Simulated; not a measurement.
# Bi4Sm2Au2Zn, r2SCAN: a self-consistent calculation at fixed positions

Program: an electronic-structure code (development build), plane waves with its own PAW datasets. The cell is a crystal's, with a point defect. It was generated, and needn't be a real material.

## Input

Lengths are in Å, energies in eV and positions fractional. Keys for the starting density, mixing and convergence are left out.

```yaml
crystal:
  lattice:
    - [4.71316, -0.012648, 0.009015]
    - [-0.012648, 4.718415, 0.013071]
    - [0.019106, 0.027703, 10.001119]
  atoms:
    - { symbol: Bi, position: [0.260441, 0.2533, 0.811219] }
    - { symbol: Bi, position: [0.730179, 0.756043, 0.188468] }
    - { symbol: Sm, position: [0.747556, 0.747134, 0.761695] }
    - { symbol: Sm, position: [0.228107, 0.232105, 0.244424] }
    - { symbol: Bi, position: [0.736108, 0.26109, 0.498673] }
    - { symbol: Bi, position: [0.258316, 0.773798, 0.49956] }
    - { symbol: Au, position: [0.740138, 0.244323, 0.001913] }
    - { symbol: Au, position: [0.247843, 0.773918, 0.996021] }
    - { symbol: Zn, position: [0.823405, 0.843412, 0.453995] }
kpoints:
  mp_grid: { grid: [4, 4, 2], shift: [0.0, 0.0, 0.5] }
magnetization:
  spin_polarized: false
scf:
  occupations: { method: fermi_dirac }
  lower_state_search: standard
hamiltonian:
  pseudopotentials: { kind: paw }
  xc: r2scan
basis:
  ecutwfc: 500
```

## Result

- Free energy: -95802.6322 eV per cell, -10644.7369 eV per atom (its zero depends on the PAW datasets)
- Energy extrapolated to zero smearing: -95802.4792 eV per cell
- Valence electrons: 142
- k-points at the start of the run: 16
- Spin: not polarised

Electrons near each atom are the smooth valence density's integral over a sphere (radii in Å: Bi 1.40, Sm 1.40, Au 1.40, Zn 1.40). The spheres may overlap, only waves up to 11 Å⁻¹ are summed, and the values aren't ionic charges.

| Atom | Electrons |
|---|---|
| Bi 1 | 12.90 |
| Bi 2 | 12.96 |
| Sm 3 | 13.67 |
| Sm 4 | 13.67 |
| Bi 5 | 13.30 |
| Bi 6 | 13.25 |
| Au 7 | 17.83 |
| Au 8 | 17.83 |
| Zn 9 | 12.65 |

Long-wave Fourier components of the smooth valence density, as its integral over the cell times exp(-iG·r), in electrons:

| h k l | d, Å | Re | Im |
|---|---|---|---|
| 0 0 1 | 10.001 | 9.37 | -3.22 |
| 0 0 2 | 5.000 | 22.4 | 7.21 |
| 0 1 0 | 4.718 | 10.7 | 8.25 |
| 1 0 0 | 4.713 | 1.54 | 9.09 |
| 0 1 1 | 4.276 | -4.32 | -11.1 |
| 1 0 1 | 4.270 | -3.90 | -10.4 |
| 0 1 -1 | 4.258 | -2.16 | -3.88 |
| 1 0 -1 | 4.257 | -4.42 | -5.62 |
| 0 1 2 | 3.441 | 11.8 | 8.48 |
| 1 0 2 | 3.436 | 8.43 | 9.26 |
| 1 0 -2 | 3.423 | -5.33 | 4.30 |
| 0 1 -2 | 3.422 | 0.80 | 3.73 |
| 1 -1 0 | 3.344 | 2.34 | -2.33 |
| 0 0 3 | 3.334 | -17.0 | -6.42 |

This state isn't known to be the ground state.
